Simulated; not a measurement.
# O6HoNbK2, a composed functional: a self-consistent calculation at fixed positions

Program: an electronic-structure code (development build), plane waves with its own PAW datasets. The cell is a known structure type with other elements put in, at an estimated volume. It was generated, and needn't be a real material.

## Input

Lengths are in Å, energies in eV and positions fractional. Keys for the starting density, mixing and convergence are left out.

```yaml
crystal:
  lattice:
    - [3.018803, 3.011967, 4.254314]
    - [3.018803, -3.011967, 4.254314]
    - [3.038711, 3.011967, -4.254314]
  atoms:
    - { symbol: O, position: [0.292, 0.953, 0.193] }
    - { symbol: O, position: [0.24, 0.515, 0.807] }
    - { symbol: O, position: [0.708, 0.047, 0.807] }
    - { symbol: O, position: [0.76, 0.485, 0.193] }
    - { symbol: Ho, position: [0.0, 0.5, 0.5] }
    - { symbol: O, position: [0.276, 0.547, 0.271] }
    - { symbol: O, position: [0.724, 0.453, 0.729] }
    - { symbol: Nb, position: [0.5, 0.5, 0.0] }
    - { symbol: K, position: [0.7509, 0.9981, 0.2472] }
    - { symbol: K, position: [0.2491, 0.0019, 0.7528] }
kpoints:
  mp_grid: { grid: [4, 4, 4], shift: [0.0, 0.0, 0.5] }
magnetization:
  spin_polarized: false
scf:
  occupations: { method: fermi_dirac }
  lower_state_search: "off"
hamiltonian:
  pseudopotentials: { kind: paw }
  xc:
    exchange: { pbe: { weight: 1.0, kappa: 0.998, mu: 0.1273 } }
    correlation: { pbe: { weight: 1.0, beta: 0.0384 } }
basis:
  ecutwfc: 420
```

## Result

- Free energy: -22138.1006 eV per cell, -2213.8101 eV per atom (its zero depends on the PAW datasets)
- Energy extrapolated to zero smearing: -22137.6833 eV per cell
- Valence electrons: 88
- k-points at the start of the run: 20
- Spin: not polarised

Electrons near each atom are the smooth valence density's integral over a sphere (radii in Å: O 0.95, Ho 1.40, Nb 1.40, K 1.40). The spheres may overlap, only waves up to 11 Å⁻¹ are summed, and the values aren't ionic charges.

| Atom | Electrons |
|---|---|
| O 1 | 5.60 |
| O 2 | 5.60 |
| O 3 | 5.60 |
| O 4 | 5.60 |
| Ho 5 | 18.85 |
| O 6 | 5.61 |
| O 7 | 5.61 |
| Nb 8 | 12.44 |
| K 9 | 7.86 |
| K 10 | 7.86 |

Long-wave Fourier components of the smooth valence density, as its integral over the cell times exp(-iG·r), in electrons:

| h k l | d, Å | Re | Im |
|---|---|---|---|
| 0 0 1 | 4.940 | -0.99 | 0.00 |
| 1 1 0 | 4.929 | -2.04 | 0.00 |
| 1 0 0 | 4.917 | 3.64 | 0.00 |
| 0 1 -1 | 4.917 | 3.64 | 0.00 |
| 1 0 1 | 4.271 | -22.7 | 0.00 |
| 0 1 0 | 4.271 | -22.7 | 0.00 |
| 1 1 -1 | 4.254 | 22.1 | 0.00 |
| 1 1 1 | 3.029 | 21.2 | 0.00 |
| 0 1 -2 | 3.017 | -22.2 | 0.00 |
| 1 0 -1 | 3.017 | -22.2 | 0.00 |
| 1 -1 1 | 3.012 | 21.7 | 0.00 |
| 2 1 0 | 3.012 | -22.8 | 0.00 |
| 1 2 -1 | 3.012 | -22.8 | 0.00 |
| 1 0 2 | 2.580 | 11.4 | 0.00 |

This state isn't known to be the ground state.
